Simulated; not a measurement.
# Co2As2Mn2, PBE0: a self-consistent calculation at fixed positions

Program: an electronic-structure code (development build), plane waves with its own PAW datasets. The cell is a known structure type with other elements put in, at an estimated volume. It was generated, and needn't be a real material.

## Input

Lengths are in Å, energies in eV and positions fractional. Keys for the starting density, mixing and convergence are left out.

```yaml
crystal:
  lattice:
    - [3.73846717, 0.0, 0.0]
    - [0.0, 3.73846717, 0.0]
    - [0.0, 0.0, 5.98760081]
  atoms:
    - { symbol: Co, position: [0.0, 0.0, 0.0], spin: 3.0 }
    - { symbol: Co, position: [0.5, 0.5, 0.0], spin: 3.0 }
    - { symbol: As, position: [0.0, 0.5, 0.746], spin: 0.0 }
    - { symbol: As, position: [0.5, 0.0, 0.254], spin: 0.0 }
    - { symbol: Mn, position: [0.0, 0.5, 0.3293], spin: 4.5 }
    - { symbol: Mn, position: [0.5, 0.0, 0.6707], spin: 4.5 }
kpoints:
  mp_grid: { grid: [5, 5, 3], shift: [0, 0, 0] }
magnetization:
  spin_polarized: true
scf:
  occupations: { method: fermi_dirac }
hamiltonian:
  pseudopotentials: { kind: paw }
  xc: pbe0
basis:
  ecutwfc: 420
```

## Result

- Free energy: -27761.5384 eV per cell, -4626.9231 eV per atom (its zero depends on the PAW datasets)
- Energy extrapolated to zero smearing: -27761.5346 eV per cell
- Valence electrons: 94
- k-points at the start of the run: 12
- Spin: collinear
- Total spin moment of the cell: about 5.3 μB

Electrons near each atom are the smooth valence density's integral over a sphere (radii in Å: Co 1.39, As 1.40, Mn 1.40). The spheres may overlap, only waves up to 11 Å⁻¹ are summed, and the values aren't ionic charges. The spin moments are the program's own, from other spheres that don't overlap.

| Atom | Electrons | Spin moment, μB |
|---|---|---|
| Co 1 | 17.06 | -1.78 |
| Co 2 | 17.06 | -1.78 |
| As 3 | 14.59 | -0.02 |
| As 4 | 14.59 | -0.02 |
| Mn 5 | 14.20 | 4.13 |
| Mn 6 | 14.20 | 4.13 |

Long-wave Fourier components of the smooth valence density, as its integral over the cell times exp(-iG·r), in electrons:

| h k l | d, Å | Re | Im |
|---|---|---|---|
| 0 0 1 | 5.988 | 17.7 | 0.00 |
| 0 1 1 | 3.171 | 0.00 | -2.12 |
| 0 1 -1 | 3.171 | 0.00 | 2.12 |
| 1 0 1 | 3.171 | 0.00 | 2.12 |
| 1 0 -1 | 3.171 | 0.00 | -2.12 |
| 0 0 2 | 2.994 | -6.04 | 0.00 |
| 1 1 0 | 2.643 | -14.0 | 0.00 |
| 1 -1 0 | 2.643 | -14.0 | 0.00 |
| 1 1 1 | 2.418 | 31.1 | 0.00 |
| 1 1 -1 | 2.418 | 31.1 | 0.00 |
| 1 -1 1 | 2.418 | 31.1 | 0.00 |
| 1 -1 -1 | 2.418 | 31.1 | 0.00 |
| 0 1 2 | 2.337 | 0.00 | -13.7 |
| 0 1 -2 | 2.337 | 0.00 | 13.7 |

This state isn't known to be the ground state.
